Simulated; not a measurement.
# Sr4O12C2H6, a composed functional: a self-consistent calculation at fixed positions

Program: an electronic-structure code (development build), plane waves with its own PAW datasets. The cell is a slab in vacuum. It was generated, and needn't be a real material.

## Input

Lengths are in Å, energies in eV and positions fractional. Keys for the starting density, mixing and convergence are left out.

```yaml
crystal:
  lattice:
    - [6.611293, 0.0, 0.0]
    - [3.135237, 5.556839, 0.0]
    - [0.0, 0.0, 22.59881688]
  atoms:
    - { symbol: Sr, position: [0.694455, 0.639199, 0.4665568] }
    - { symbol: Sr, position: [0.688056, 0.657648, 0.61956477] }
    - { symbol: Sr, position: [0.350933, 0.326398, 0.46006657] }
    - { symbol: Sr, position: [0.386642, 0.300254, 0.61765166] }
    - { symbol: O, position: [0.022882, 0.18372, 0.46029724] }
    - { symbol: O, position: [0.050291, 0.179632, 0.61698707] }
    - { symbol: O, position: [0.195747, 0.789469, 0.45771954] }
    - { symbol: O, position: [0.220055, 0.782439, 0.62387412] }
    - { symbol: O, position: [0.859028, 0.97876, 0.45562899] }
    - { symbol: O, position: [0.844901, 0.966906, 0.62311194] }
    - { symbol: C, position: [0.018791, 0.987413, 0.45736466] }
    - { symbol: C, position: [0.024345, 0.978707, 0.61603374] }
    - { symbol: O, position: [0.449557, 9.1e-05, 0.37872698] }
    - { symbol: O, position: [0.488786, 0.005254, 0.53848488] }
    - { symbol: O, position: [0.009451, 0.570222, 0.37612589] }
    - { symbol: O, position: [0.024084, 0.540189, 0.53638465] }
    - { symbol: O, position: [0.530282, 0.440978, 0.38006422] }
    - { symbol: O, position: [0.583534, 0.454185, 0.54022701] }
    - { symbol: H, position: [0.303825, 0.997745, 0.37984484] }
    - { symbol: H, position: [0.321633, 0.98695, 0.53780577] }
    - { symbol: H, position: [0.013823, 0.702021, 0.37858745] }
    - { symbol: H, position: [0.008572, 0.681831, 0.54178847] }
    - { symbol: H, position: [0.685782, 0.304299, 0.37820273] }
    - { symbol: H, position: [0.711402, 0.306083, 0.53213902] }
kpoints:
  mp_grid: { grid: [3, 3, 1], shift: [0.0, 0.5, 0.0] }
magnetization:
  spin_polarized: false
scf:
  occupations: { method: fermi_dirac }
  lower_state_search: "off"
hamiltonian:
  pseudopotentials: { kind: paw }
  xc: { exchange: rpw86, correlation: pbe }
efield:
  axis: 3
  dipole_correction: true
basis:
  ecutwfc: 420
```

## Result

- Free energy: -21813.5692 eV per cell, -908.8987 eV per atom (its zero depends on the PAW datasets)
- Energy extrapolated to zero smearing: -21813.3392 eV per cell
- Valence electrons: 126
- k-points at the start of the run: 5
- Spin: not polarised

Electrons near each atom are the smooth valence density's integral over a sphere (radii in Å: Sr 1.40, O 0.95, C 1.06, H 0.66). The spheres may overlap, only waves up to 11 Å⁻¹ are summed, and the values aren't ionic charges.

| Atom | Electrons |
|---|---|
| Sr 1 | 8.07 |
| Sr 2 | 8.01 |
| Sr 3 | 8.07 |
| Sr 4 | 8.02 |
| O 5 | 5.96 |
| O 6 | 5.80 |
| O 7 | 6.00 |
| O 8 | 5.92 |
| O 9 | 6.28 |
| O 10 | 6.01 |
| C 11 | 7.31 |
| C 12 | 5.81 |
| O 13 | 5.63 |
| O 14 | 5.69 |
| O 15 | 5.74 |
| O 16 | 5.93 |
| O 17 | 5.66 |
| O 18 | 5.90 |
| H 19 | 1.05 |
| H 20 | 0.68 |
| H 21 | 1.40 |
| H 22 | 1.38 |
| H 23 | 1.06 |
| H 24 | 1.18 |

Long-wave Fourier components of the smooth valence density, as its integral over the cell times exp(-iG·r), in electrons:

| h k l | d, Å | Re | Im |
|---|---|---|---|
| 0 0 1 | 22.599 | -106 | 8.34 |
| 0 0 2 | 11.299 | 57.1 | -9.68 |
| 0 0 3 | 7.533 | -5.75 | 2.16 |
| 1 0 0 | 5.758 | 1.34 | -1.82 |
| 0 0 4 | 5.650 | -23.9 | 10.2 |
| 1 1 0 | 5.605 | 0.81 | 2.81 |
| 1 0 1 | 5.580 | -2.34 | 4.42 |
| 1 0 -1 | 5.580 | -0.49 | -2.08 |
| 0 1 0 | 5.557 | 0.00 | 1.58 |
| 1 1 1 | 5.440 | 0.84 | 1.55 |
| 1 1 -1 | 5.440 | -2.20 | -5.46 |
| 0 1 1 | 5.396 | -0.31 | 3.72 |
| 0 1 -1 | 5.396 | 1.04 | -5.53 |
| 1 0 2 | 5.130 | 3.22 | -2.79 |

This state isn't known to be the ground state.
